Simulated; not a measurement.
# Li2Y2F8, PBE: a self-consistent calculation at fixed positions

Program: an electronic-structure code (development build), plane waves with its own PAW datasets. The cell is a slab in vacuum. It was generated, and needn't be a real material.

## Input

Lengths are in Å, energies in eV and positions fractional. Keys for the starting density, mixing and convergence are left out.

```yaml
crystal:
  lattice:
    - [6.39206, 0.0, 0.0]
    - [1.959932, -4.618413, 0.0]
    - [0.0, 0.0, 16.365502]
  atoms:
    - { symbol: Li, position: [0.892961, 0.053845, 0.107351] }
    - { symbol: Li, position: [0.467946, 0.781099, 0.1801] }
    - { symbol: "Y", position: [0.045518, 0.469807, 0.239157] }
    - { symbol: "Y", position: [0.302782, 0.323387, 0.030994] }
    - { symbol: F, position: [0.95631, 0.725887, 0.034761] }
    - { symbol: F, position: [0.50398, 0.893861, 0.069115] }
    - { symbol: F, position: [0.07411, 0.259805, 0.124459] }
    - { symbol: F, position: [0.700632, 0.491965, 0.230722] }
    - { symbol: F, position: [0.39108, 0.08739, 0.246306] }
    - { symbol: F, position: [0.837539, 0.912266, 0.205283] }
    - { symbol: F, position: [0.270859, 0.576348, 0.149566] }
    - { symbol: F, position: [0.641408, 0.347574, 0.041588] }
kpoints:
  mp_grid: { grid: [3, 4, 1], shift: [0.0, 0.5, 0.0] }
magnetization:
  spin_polarized: false
scf:
  occupations: { method: fermi_dirac }
  lower_state_search: "off"
hamiltonian:
  pseudopotentials: { kind: paw }
  xc: pbe
basis:
  ecutwfc: 420
```

## Result

- Free energy: -14590.1955 eV per cell, -1215.8496 eV per atom (its zero depends on the PAW datasets)
- Energy extrapolated to zero smearing: -14590.1955 eV per cell
- Valence electrons: 84
- k-points at the start of the run: 6
- Spin: not polarised

Electrons near each atom are the smooth valence density's integral over a sphere (radii in Å: Li 1.40, Y 1.40, F 0.96). The spheres may overlap, only waves up to 11 Å⁻¹ are summed, and the values aren't ionic charges.

| Atom | Electrons |
|---|---|
| Li 1 | 3.74 |
| Li 2 | 4.01 |
| Y 3 | 8.93 |
| Y 4 | 8.86 |
| F 5 | 6.67 |
| F 6 | 6.70 |
| F 7 | 6.77 |
| F 8 | 6.71 |
| F 9 | 6.69 |
| F 10 | 6.71 |
| F 11 | 6.73 |
| F 12 | 6.68 |

Long-wave Fourier components of the smooth valence density, as the integral over the cell of the density times exp(-iG·r), in electrons:

| h k l | d, Å | Re | Im |
|---|---|---|---|
| 0 0 1 | 16.366 | 46.6 | -54.6 |
| 0 0 2 | 8.183 | -6.54 | -40.5 |
| 1 0 0 | 5.884 | 1.46 | -3.35 |
| 1 0 1 | 5.537 | -2.33 | -6.56 |
| 1 0 -1 | 5.537 | 0.35 | -0.14 |
| 0 0 3 | 5.455 | -5.18 | -2.81 |
| 1 0 2 | 4.777 | -8.83 | -4.29 |
| 1 0 -2 | 4.777 | -1.61 | -0.42 |
| 0 1 0 | 4.618 | -9.08 | -5.10 |
| 1 1 0 | 4.612 | -15.5 | 6.26 |
| 0 1 1 | 4.445 | -6.72 | 2.32 |
| 0 1 -1 | 4.445 | -2.55 | -8.62 |
| 1 1 1 | 4.439 | -5.28 | 19.1 |
| 1 1 -1 | 4.439 | -4.49 | -3.75 |

This state isn't known to be the ground state.
